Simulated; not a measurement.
# Mn2Fe2Ge2, a composed functional: a self-consistent calculation at fixed positions

Program: an electronic-structure code (development build), plane waves with its own PAW datasets. The cell is a known structure type with other elements put in, at an estimated volume. It was generated, and needn't be a real material.

## Input

Lengths are in Å, energies in eV and positions fractional. Keys for the starting density, mixing and convergence are left out.

```yaml
crystal:
  lattice:
    - [3.86068174, 0.0, 0.0]
    - [0.0, 3.86068174, 0.0]
    - [0.0, 0.0, 5.85217796]
  atoms:
    - { symbol: Mn, position: [0.0, 0.0, 0.0], spin: 4.5 }
    - { symbol: Mn, position: [0.5, 0.5, 0.0], spin: 4.5 }
    - { symbol: Fe, position: [0.5, 0.0, 0.727], spin: 4.0 }
    - { symbol: Fe, position: [0.0, 0.5, 0.273], spin: 4.0 }
    - { symbol: Ge, position: [0.5, 0.0, 0.28] }
    - { symbol: Ge, position: [0.0, 0.5, 0.72] }
kpoints:
  mp_grid: { grid: [5, 5, 3], shift: [0, 0, 0] }
magnetization:
  spin_polarized: true
scf:
  occupations: { method: fermi_dirac }
hamiltonian:
  pseudopotentials: { kind: paw }
  xc:
    exchange: hjs_pbesol
    correlation: pbesol
    exx: { coeff: 0.198, omega: 0.259 }
basis:
  ecutwfc: 420
```

## Result

- Free energy: -25185.0356 eV per cell, -4197.5059 eV per atom (its zero depends on the PAW datasets)
- Energy extrapolated to zero smearing: -25184.9818 eV per cell
- Valence electrons: 90
- k-points at the start of the run: 12
- Spin: collinear
- Total spin moment of the cell: about 12.2 μB

Electrons near each atom are the smooth valence density's integral over a sphere (radii in Å: Mn 1.40, Fe 1.40, Ge 1.40). The spheres may overlap, only waves up to 11 Å⁻¹ are summed, and the values aren't ionic charges. The spin moments are the program's own, from other spheres that don't overlap.

| Atom | Electrons | Spin moment, μB |
|---|---|---|
| Mn 1 | 14.93 | 3.21 |
| Mn 2 | 14.93 | 3.21 |
| Fe 3 | 15.58 | 3.04 |
| Fe 4 | 15.58 | 3.04 |
| Ge 5 | 13.23 | -0.14 |
| Ge 6 | 13.23 | -0.14 |

Long-wave Fourier components of the smooth valence density, as its integral over the cell times exp(-iG·r), in electrons:

| h k l | d, Å | Re | Im |
|---|---|---|---|
| 0 0 1 | 5.852 | 18.1 | 0.00 |
| 0 1 1 | 3.223 | 0.00 | 3.69 |
| 0 1 -1 | 3.223 | 0.00 | -3.69 |
| 1 0 1 | 3.223 | 0.00 | -3.69 |
| 1 0 -1 | 3.223 | 0.00 | 3.69 |
| 0 0 2 | 2.926 | -18.6 | 0.00 |
| 1 1 0 | 2.730 | -20.2 | 0.00 |
| 1 -1 0 | 2.730 | -20.2 | 0.00 |
| 1 1 1 | 2.474 | 24.2 | 0.00 |
| 1 1 -1 | 2.474 | 24.2 | 0.00 |
| 1 -1 1 | 2.474 | 24.2 | 0.00 |
| 1 -1 -1 | 2.474 | 24.2 | 0.00 |
| 0 1 2 | 2.332 | 0.00 | 0.73 |
| 0 1 -2 | 2.332 | 0.00 | -0.73 |

This state isn't known to be the ground state.
